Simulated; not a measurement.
# Pb, r2SCAN: a self-consistent calculation at fixed positions

Program: an electronic-structure code (development build), plane waves with its own PAW datasets. The system is an isolated atom, molecule or cluster in a periodic box.

## Input

Lengths are in Å, energies in eV and positions fractional. Keys for the starting density, mixing and convergence are left out.

```yaml
crystal:
  lattice:
    - [8.553762, 0.0, 0.0]
    - [0.0, 11.189926, 0.0]
    - [0.0, 0.0, 11.218871]
  atoms:
    - { symbol: Pb, position: [0.456247, 0.68684, 0.818939] }
kpoints:
  mp_grid: { grid: [1, 1, 1], shift: [0.0, 0.0, 0.0] }
magnetization:
  spin_polarized: false
scf:
  occupations: { method: fermi_dirac }
  lower_state_search: "off"
hamiltonian:
  pseudopotentials: { kind: paw }
  xc: r2scan
basis:
  ecutwfc: 500
```

## Result

- Free energy: -11917.3083 eV per cell, -11917.3083 eV per atom (its zero depends on the PAW datasets)
- Energy extrapolated to zero smearing: -11917.1179 eV per cell
- Valence electrons: 14
- k-points at the start of the run: 1
- Spin: not polarised

Electrons near each atom are the smooth valence density's integral over a sphere (radii in Å: Pb 1.40). The spheres may overlap, only waves up to 11 Å⁻¹ are summed, and the values aren't ionic charges.

| Atom | Electrons |
|---|---|
| Pb 1 | 11.84 |

Long-wave Fourier components of the smooth valence density, as its integral over the cell times exp(-iG·r), in electrons:

| h k l | d, Å | Re | Im |
|---|---|---|---|
| 0 0 1 | 11.219 | 5.54 | 12.0 |
| 0 1 0 | 11.190 | -5.10 | 12.2 |
| 1 0 0 | 8.554 | -12.2 | -3.46 |
| 0 1 1 | 7.923 | -12.5 | 0.45 |
| 0 1 -1 | 7.923 | 8.43 | 9.22 |
| 1 0 1 | 6.802 | -1.90 | -11.9 |
| 1 0 -1 | 6.802 | -7.85 | 9.17 |
| 1 1 0 | 6.796 | 7.51 | -9.44 |
| 1 -1 0 | 6.796 | 1.47 | 12.0 |
| 1 1 1 | 5.812 | 11.1 | 2.71 |
| 1 1 -1 | 5.812 | -5.15 | -10.2 |
| 1 -1 1 | 5.812 | -9.74 | 6.04 |
| 1 -1 -1 | 5.812 | 10.9 | 3.51 |
| 0 0 2 | 5.609 | -7.30 | 8.59 |

This state isn't known to be the ground state.
